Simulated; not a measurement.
# Ge2Zr2Se2, a composed functional: a self-consistent calculation at fixed positions

Program: an electronic-structure code (development build), plane waves with its own PAW datasets. The cell is a known structure type with other elements put in, at an estimated volume. It was generated, and needn't be a real material.

## Input

Lengths are in Å, energies in eV and positions fractional. Keys for the starting density, mixing and convergence are left out.

```yaml
crystal:
  lattice:
    - [3.758943, 0.0, 0.0]
    - [0.0, 3.758943, 0.0]
    - [0.0, 0.0, 8.330067]
  atoms:
    - { symbol: Ge, position: [0.0, 0.0, 0.0] }
    - { symbol: Ge, position: [0.5, 0.5, 0.0] }
    - { symbol: Zr, position: [0.0, 0.5, 0.277] }
    - { symbol: Zr, position: [0.5, 0.0, 0.723] }
    - { symbol: Se, position: [0.0, 0.5, 0.622] }
    - { symbol: Se, position: [0.5, 0.0, 0.378] }
kpoints:
  mp_grid: { grid: [5, 5, 2], shift: [0.0, 0.0, 0.5] }
magnetization:
  spin_polarized: false
scf:
  occupations: { method: cold, width: 0.0212 }
  lower_state_search: "off"
hamiltonian:
  pseudopotentials: { kind: paw }
  xc: { exchange: rpw86, correlation: vwn5 }
basis:
  ecutwfc: 420
```

## Result

- Free energy: -28348.1372 eV per cell, -4724.6895 eV per atom (its zero depends on the PAW datasets)
- Energy extrapolated to zero smearing: -28348.1364 eV per cell
- Valence electrons: 84
- k-points at the start of the run: 6
- Spin: not polarised

Electrons near each atom are the smooth valence density's integral over a sphere (radii in Å: Ge 1.40, Zr 1.40, Se 1.40). The spheres may overlap, only waves up to 11 Å⁻¹ are summed, and the values aren't ionic charges.

| Atom | Electrons |
|---|---|
| Ge 1 | 13.16 |
| Ge 2 | 13.16 |
| Zr 3 | 10.02 |
| Zr 4 | 10.02 |
| Se 5 | 15.31 |
| Se 6 | 15.31 |

Long-wave Fourier components of the smooth valence density, as its integral over the cell times exp(-iG·r), in electrons:

| h k l | d, Å | Re | Im |
|---|---|---|---|
| 0 0 1 | 8.330 | 1.06 | 0.00 |
| 0 0 2 | 4.165 | 8.53 | 0.00 |
| 0 1 1 | 3.426 | 0.00 | -3.00 |
| 0 1 -1 | 3.426 | 0.00 | 3.00 |
| 1 0 1 | 3.426 | 0.00 | 3.00 |
| 1 0 -1 | 3.426 | 0.00 | -3.00 |
| 0 1 2 | 2.791 | 0.00 | 17.4 |
| 0 1 -2 | 2.791 | 0.00 | -17.4 |
| 1 0 2 | 2.791 | 0.00 | -17.4 |
| 1 0 -2 | 2.791 | 0.00 | 17.4 |
| 0 0 3 | 2.777 | 37.4 | 0.00 |
| 1 1 0 | 2.658 | -12.2 | 0.00 |
| 1 -1 0 | 2.658 | -12.2 | 0.00 |
| 1 1 1 | 2.532 | 33.2 | 0.00 |

This state isn't known to be the ground state.
